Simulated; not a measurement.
# KYSe2, r2SCAN: a self-consistent calculation at fixed positions

Program: an electronic-structure code (development build), plane waves with its own PAW datasets. The cell is a known structure type with other elements put in, then strained and with its atoms displaced. It was generated, and needn't be a real material.

## Input

Lengths are in Å, energies in eV and positions fractional. Keys for the starting density, mixing and convergence are left out.

```yaml
crystal:
  lattice:
    - [2.1466, 3.607891, -0.03199]
    - [-2.056125, 3.555655, 0.006895]
    - [-2.156662, 1.141581, 7.438658]
  atoms:
    - { symbol: K, position: [0.010749, 0.004456, 0.991704] }
    - { symbol: "Y", position: [0.509457, 0.004866, 0.498922] }
    - { symbol: Se, position: [0.24921, 0.542995, 0.709245] }
    - { symbol: Se, position: [0.760927, 0.479095, 0.284757] }
kpoints:
  mp_grid: { grid: [5, 5, 3], shift: [0.5, 0.5, 0.0] }
magnetization:
  spin_polarized: false
scf:
  occupations: { method: fermi_dirac }
  lower_state_search: "off"
hamiltonian:
  pseudopotentials: { kind: paw }
  xc: r2scan
basis:
  ecutwfc: 500
```

## Result

- Free energy: -16366.6482 eV per cell, -4091.6620 eV per atom (its zero depends on the PAW datasets)
- Energy extrapolated to zero smearing: -16366.6482 eV per cell
- Valence electrons: 52
- k-points at the start of the run: 38
- Spin: not polarised

Electrons near each atom are the smooth valence density's integral over a sphere (radii in Å: K 1.40, Y 1.40, Se 1.40). The spheres may overlap, only waves up to 11 Å⁻¹ are summed, and the values aren't ionic charges.

| Atom | Electrons |
|---|---|
| K 1 | 7.88 |
| Y 2 | 8.73 |
| Se 3 | 15.19 |
| Se 4 | 15.17 |

Long-wave Fourier components of the smooth valence density, as its integral over the cell times exp(-iG·r), in electrons:

| h k l | d, Å | Re | Im |
|---|---|---|---|
| 0 0 1 | 7.422 | -8.50 | 0.21 |
| 0 0 2 | 3.711 | -9.75 | -0.12 |
| 1 0 0 | 3.604 | 0.52 | -0.06 |
| 0 1 1 | 3.546 | 0.54 | 0.23 |
| 1 1 0 | 3.539 | 3.61 | -0.40 |
| 1 0 -1 | 3.501 | -11.8 | 0.11 |
| 1 1 1 | 3.402 | -12.1 | 1.21 |
| 0 1 0 | 3.400 | -11.6 | 1.27 |
| 1 0 1 | 3.033 | 31.6 | -0.63 |
| 0 1 2 | 3.031 | 31.6 | -0.38 |
| 1 1 -1 | 3.021 | 30.4 | -3.68 |
| 1 0 -2 | 2.857 | 8.83 | -1.09 |
| 1 1 2 | 2.782 | 6.30 | 0.00 |
| 0 1 -1 | 2.776 | 8.71 | -0.97 |

This state isn't known to be the ground state.
